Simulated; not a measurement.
# Cr2Sb2, PBE +U: a self-consistent calculation at fixed positions

Program: an electronic-structure code (development build), plane waves with its own PAW datasets. The cell is a known structure type with other elements put in, at an estimated volume. It was generated, and needn't be a real material.

## Input

Lengths are in Å, energies in eV and positions fractional. Keys for the starting density, mixing and convergence are left out.

```yaml
crystal:
  lattice:
    - [5.63904398, 2.81952199, 2.81952199]
    - [2.81952199, 5.63904398, 2.81952199]
    - [2.81952199, 2.81952199, 5.63904398]
  atoms:
    - { symbol: Cr, position: [0.0, 0.0, 0.0], spin: 3.0 }
    - { symbol: Cr, position: [0.5, 0.5, 0.5], spin: -3.0 }
    - { symbol: Sb, position: [0.25, 0.25, 0.25] }
    - { symbol: Sb, position: [0.75, 0.75, 0.75] }
kpoints:
  mp_grid: { grid: [5, 5, 5], shift: [0.0, 0.0, 0.0] }
magnetization:
  spin_polarized: true
scf:
  occupations: { method: gaussian, width: 0.0187 }
hamiltonian:
  pseudopotentials: { kind: paw }
  xc: pbe
  hubbard:
    projectors: all-electron-ortho-atomic
    sites: [{ species: Cr, l: d, u_eff: 4.31 }]
basis:
  ecutwfc: 420
```

## Result

- Free energy: -19719.4617 eV per cell, -4929.8654 eV per atom (its zero depends on the PAW datasets)
- Energy extrapolated to zero smearing: -19719.4616 eV per cell
- Valence electrons: 58
- k-points at the start of the run: 19
- Spin: collinear
- Total spin moment of the cell: about 0.0 μB

Electrons near each atom are the smooth valence density's integral over a sphere (radii in Å: Cr 1.40, Sb 1.40). The spheres may overlap, only waves up to 11 Å⁻¹ are summed, and the values aren't ionic charges. The spin moments are the program's own, from other spheres that don't overlap.

| Atom | Electrons | Spin moment, μB |
|---|---|---|
| Cr 1 | 13.07 | 3.98 |
| Cr 2 | 13.07 | -3.98 |
| Sb 3 | 13.19 | 0.00 |
| Sb 4 | 13.19 | 0.00 |

Long-wave Fourier components of the smooth valence density, as the integral over the cell of the density times exp(-iG·r), in electrons:

| h k l | d, Å | Re | Im |
|---|---|---|---|
| 2 2 2 | 3.256 | 0.83 | 0.00 |
| 1 0 1 | 3.256 | 0.80 | 0.00 |
| 0 1 1 | 3.256 | 0.80 | 0.00 |
| 1 1 0 | 3.256 | 0.80 | 0.00 |
| 2 1 1 | 2.820 | 34.8 | 0.00 |
| 1 1 2 | 2.820 | 34.8 | 0.00 |
| 1 2 1 | 2.820 | 34.8 | 0.00 |
| 3 2 3 | 1.994 | 25.0 | 0.00 |
| 3 3 2 | 1.994 | 25.0 | 0.00 |
| 0 1 -1 | 1.994 | 25.0 | 0.00 |
| 1 0 -1 | 1.994 | 25.0 | 0.00 |
| 1 -1 0 | 1.994 | 25.0 | 0.00 |
| 2 3 3 | 1.994 | 25.0 | 0.00 |
| 3 1 2 | 1.700 | 1.60 | 0.00 |

This state isn't known to be the ground state.
